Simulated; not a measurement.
# S2Nb, PBE: a self-consistent calculation at fixed positions

Program: an electronic-structure code (development build), plane waves with its own PAW datasets. The cell matches entry 1538044 of the Crystallography Open Database, at 1.005 times its volume per atom.

## Input

Lengths are in Å, energies in eV and positions fractional. Keys for the starting density, mixing and convergence are left out.

```yaml
crystal:
  lattice:
    - [3.335395, 0.0, 0.0]
    - [-1.667697, 2.888542, 0.0]
    - [-1.667697, 0.962847, 5.942943]
  atoms:
    - { symbol: S, position: [0.25, 0.75, 0.75] }
    - { symbol: S, position: [0.75, 0.25, 0.25] }
    - { symbol: Nb, position: [0.0, 0.0, 0.0] }
kpoints:
  mp_grid: { grid: [6, 6, 3], shift: [0.0, 0.0, 0.5] }
magnetization:
  spin_polarized: false
scf:
  occupations: { method: fermi_dirac }
  lower_state_search: "off"
hamiltonian:
  pseudopotentials: { kind: paw }
  xc: pbe
basis:
  ecutwfc: 420
```

## Result

- Free energy: -6359.3678 eV per cell, -2119.7893 eV per atom (its zero depends on the PAW datasets)
- Energy extrapolated to zero smearing: -6359.3346 eV per cell
- Valence electrons: 25
- k-points at the start of the run: 34
- Spin: not polarised

Electrons near each atom are the smooth valence density's integral over a sphere (radii in Å: S 1.32, Nb 1.40). The spheres may overlap, only waves up to 11 Å⁻¹ are summed, and the values aren't ionic charges.

| Atom | Electrons |
|---|---|
| S 1 | 5.50 |
| S 2 | 5.50 |
| Nb 3 | 11.59 |

Long-wave Fourier components of the smooth valence density, as the integral over the cell of the density times exp(-iG·r), in electrons:

| h k l | d, Å | Re | Im |
|---|---|---|---|
| 0 0 1 | 5.943 | 10.7 | 0.00 |
| 0 0 2 | 2.971 | 1.49 | 0.00 |
| 1 0 0 | 2.851 | 6.36 | 0.00 |
| 1 -1 -1 | 2.851 | 6.36 | 0.00 |
| 0 1 0 | 2.851 | 6.36 | 0.00 |
| 1 0 -1 | 2.748 | 1.63 | 0.00 |
| 1 -1 0 | 2.748 | 1.63 | 0.00 |
| 0 1 1 | 2.748 | 1.63 | 0.00 |
| 1 -1 -2 | 2.424 | 8.41 | 0.00 |
| 1 0 1 | 2.424 | 8.41 | 0.00 |
| 0 1 -1 | 2.424 | 8.41 | 0.00 |
| 1 -1 1 | 2.244 | 4.43 | 0.00 |
| 0 1 2 | 2.244 | 4.43 | 0.00 |
| 1 0 -2 | 2.244 | 4.43 | 0.00 |

This state isn't known to be the ground state.
